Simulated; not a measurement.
# Hf2AuPr5O5, PBE: a self-consistent calculation at fixed positions

Program: an electronic-structure code (development build), plane waves with its own PAW datasets. The cell is a stack of two films. It was generated, and needn't be a real material.

## Input

Lengths are in Å, energies in eV and positions fractional. Keys for the starting density, mixing and convergence are left out.

```yaml
crystal:
  lattice:
    - [3.678241, 0.016111, -0.086234]
    - [-0.016111, -3.714869, 0.034431]
    - [-0.522374, -0.208568, 21.695481]
  atoms:
    - { symbol: Hf, position: [0.140524, 0.351532, 0.106717] }
    - { symbol: Hf, position: [0.662977, 0.851856, 0.187145] }
    - { symbol: Au, position: [0.656456, 0.832576, 0.033956] }
    - { symbol: Pr, position: [0.618249, 0.394353, 0.306414] }
    - { symbol: Pr, position: [0.098183, 0.911922, 0.459141] }
    - { symbol: Pr, position: [0.593368, 0.395595, 0.606012] }
    - { symbol: Pr, position: [0.077401, 0.900384, 0.760731] }
    - { symbol: Pr, position: [0.602941, 0.392215, 0.913839] }
    - { symbol: O, position: [0.103834, 0.888003, 0.304611] }
    - { symbol: O, position: [0.601729, 0.401041, 0.460193] }
    - { symbol: O, position: [0.101369, 0.905838, 0.610782] }
    - { symbol: O, position: [0.586863, 0.395446, 0.76102] }
    - { symbol: O, position: [0.101404, 0.912785, 0.910537] }
kpoints:
  mp_grid: { grid: [5, 5, 1], shift: [0.0, 0.5, 0.5] }
magnetization:
  spin_polarized: false
scf:
  occupations: { method: fermi_dirac }
  lower_state_search: "off"
hamiltonian:
  pseudopotentials: { kind: paw }
  xc: pbe
basis:
  ecutwfc: 420
```

## Result

- Free energy: -82109.1145 eV per cell, -6316.0857 eV per atom (its zero depends on the PAW datasets)
- Energy extrapolated to zero smearing: -82107.9074 eV per cell
- Valence electrons: 166
- k-points at the start of the run: 13
- Spin: not polarised

Electrons near each atom are the smooth valence density's integral over a sphere (radii in Å: Hf 1.40, Au 1.40, Pr 1.40, O 0.95). The spheres may overlap, only waves up to 11 Å⁻¹ are summed, and the values aren't ionic charges.

| Atom | Electrons |
|---|---|
| Hf 1 | 23.76 |
| Hf 2 | 23.84 |
| Au 3 | 17.81 |
| Pr 4 | 10.42 |
| Pr 5 | 10.36 |
| Pr 6 | 10.36 |
| Pr 7 | 10.35 |
| Pr 8 | 10.33 |
| O 9 | 5.50 |
| O 10 | 5.51 |
| O 11 | 5.51 |
| O 12 | 5.51 |
| O 13 | 5.51 |

Long-wave Fourier components of the smooth valence density, as its integral over the cell times exp(-iG·r), in electrons:

| h k l | d, Å | Re | Im |
|---|---|---|---|
| 0 0 1 | 21.674 | 26.6 | -25.9 |
| 0 0 2 | 10.837 | 0.98 | -28.6 |
| 0 0 3 | 7.225 | -13.3 | -11.0 |
| 0 0 4 | 5.419 | -7.12 | 0.20 |
| 0 0 5 | 4.335 | -6.17 | 3.87 |
| 0 1 0 | 3.714 | 6.00 | 9.22 |
| 1 0 0 | 3.675 | -6.46 | 15.3 |
| 0 1 1 | 3.672 | 7.99 | 1.42 |
| 1 0 -1 | 3.652 | -12.0 | 2.32 |
| 0 1 -1 | 3.650 | -5.99 | 8.05 |
| 0 0 6 | 3.612 | -17.9 | 23.6 |
| 1 0 1 | 3.595 | 6.72 | 10.5 |
| 0 1 2 | 3.534 | -3.59 | -4.04 |
| 1 0 -2 | 3.532 | 0.80 | -4.12 |

This state isn't known to be the ground state.
